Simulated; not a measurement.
# S4Br3ISb4, r2SCAN: a self-consistent calculation at fixed positions

Program: an electronic-structure code (development build), plane waves with its own PAW datasets. The cell is a crystal's, with a point defect. It was generated, and needn't be a real material.

## Input

Lengths are in Å, energies in eV and positions fractional. Keys for the starting density, mixing and convergence are left out.

```yaml
crystal:
  lattice:
    - [8.324712, 0.108241, -0.107247]
    - [0.128041, 9.759253, -0.113091]
    - [-0.051661, -0.046053, 3.855229]
  atoms:
    - { symbol: S, position: [0.836549, 0.054266, 0.218736] }
    - { symbol: S, position: [0.185032, 0.932124, 0.797687] }
    - { symbol: S, position: [0.34115, 0.400314, 0.222625] }
    - { symbol: S, position: [0.656645, 0.577859, 0.764956] }
    - { symbol: Br, position: [0.521388, 0.834311, 0.221902] }
    - { symbol: Br, position: [0.486436, 0.165136, 0.749419] }
    - { symbol: I, position: [0.998588, 0.650474, 0.296085] }
    - { symbol: Br, position: [0.978774, 0.346052, 0.785721] }
    - { symbol: Sb, position: [0.137491, 0.105212, 0.288016] }
    - { symbol: Sb, position: [0.891591, 0.874374, 0.751309] }
    - { symbol: Sb, position: [0.612399, 0.368788, 0.248945] }
    - { symbol: Sb, position: [0.341771, 0.607745, 0.742349] }
kpoints:
  mp_grid: { grid: [2, 2, 5], shift: [0.0, 0.0, 0.5] }
magnetization:
  spin_polarized: false
scf:
  occupations: { method: cold, width: 0.0524 }
  lower_state_search: "off"
hamiltonian:
  pseudopotentials: { kind: paw }
  xc: r2scan
basis:
  ecutwfc: 500
```

## Result

- Free energy: -45529.4913 eV per cell, -3794.1243 eV per atom (its zero depends on the PAW datasets)
- Energy extrapolated to zero smearing: -45529.4913 eV per cell
- Valence electrons: 122
- k-points at the start of the run: 12
- Spin: not polarised

Electrons near each atom are the smooth valence density's integral over a sphere (radii in Å: S 1.32, Br 1.40, I 1.40, Sb 1.40). The spheres may overlap, only waves up to 11 Å⁻¹ are summed, and the values aren't ionic charges.

| Atom | Electrons |
|---|---|
| S 1 | 5.28 |
| S 2 | 5.33 |
| S 3 | 5.37 |
| S 4 | 5.16 |
| Br 5 | 6.01 |
| Br 6 | 6.06 |
| I 7 | 15.11 |
| Br 8 | 6.03 |
| Sb 9 | 12.86 |
| Sb 10 | 12.95 |
| Sb 11 | 12.97 |
| Sb 12 | 12.75 |

Long-wave Fourier components of the smooth valence density, as its integral over the cell times exp(-iG·r), in electrons:

| h k l | d, Å | Re | Im |
|---|---|---|---|
| 0 1 0 | 9.755 | -5.15 | 7.31 |
| 1 0 0 | 8.320 | 10.1 | -3.34 |
| 1 1 0 | 6.412 | 16.2 | 12.2 |
| 1 -1 0 | 6.252 | 17.1 | -12.3 |
| 0 2 0 | 4.877 | 3.34 | -6.43 |
| 1 2 0 | 4.256 | -21.2 | -13.0 |
| 1 -2 0 | 4.161 | 21.9 | 5.10 |
| 2 0 0 | 4.160 | 16.0 | 0.59 |
| 2 1 0 | 3.863 | -23.3 | 3.68 |
| 0 0 1 | 3.853 | -1.95 | -7.33 |
| 2 -1 0 | 3.792 | 14.8 | -6.26 |
| 0 1 -1 | 3.612 | 15.1 | -4.02 |
| 0 1 1 | 3.556 | -12.9 | 0.78 |
| 1 0 -1 | 3.532 | -5.86 | 6.21 |

This state isn't known to be the ground state.
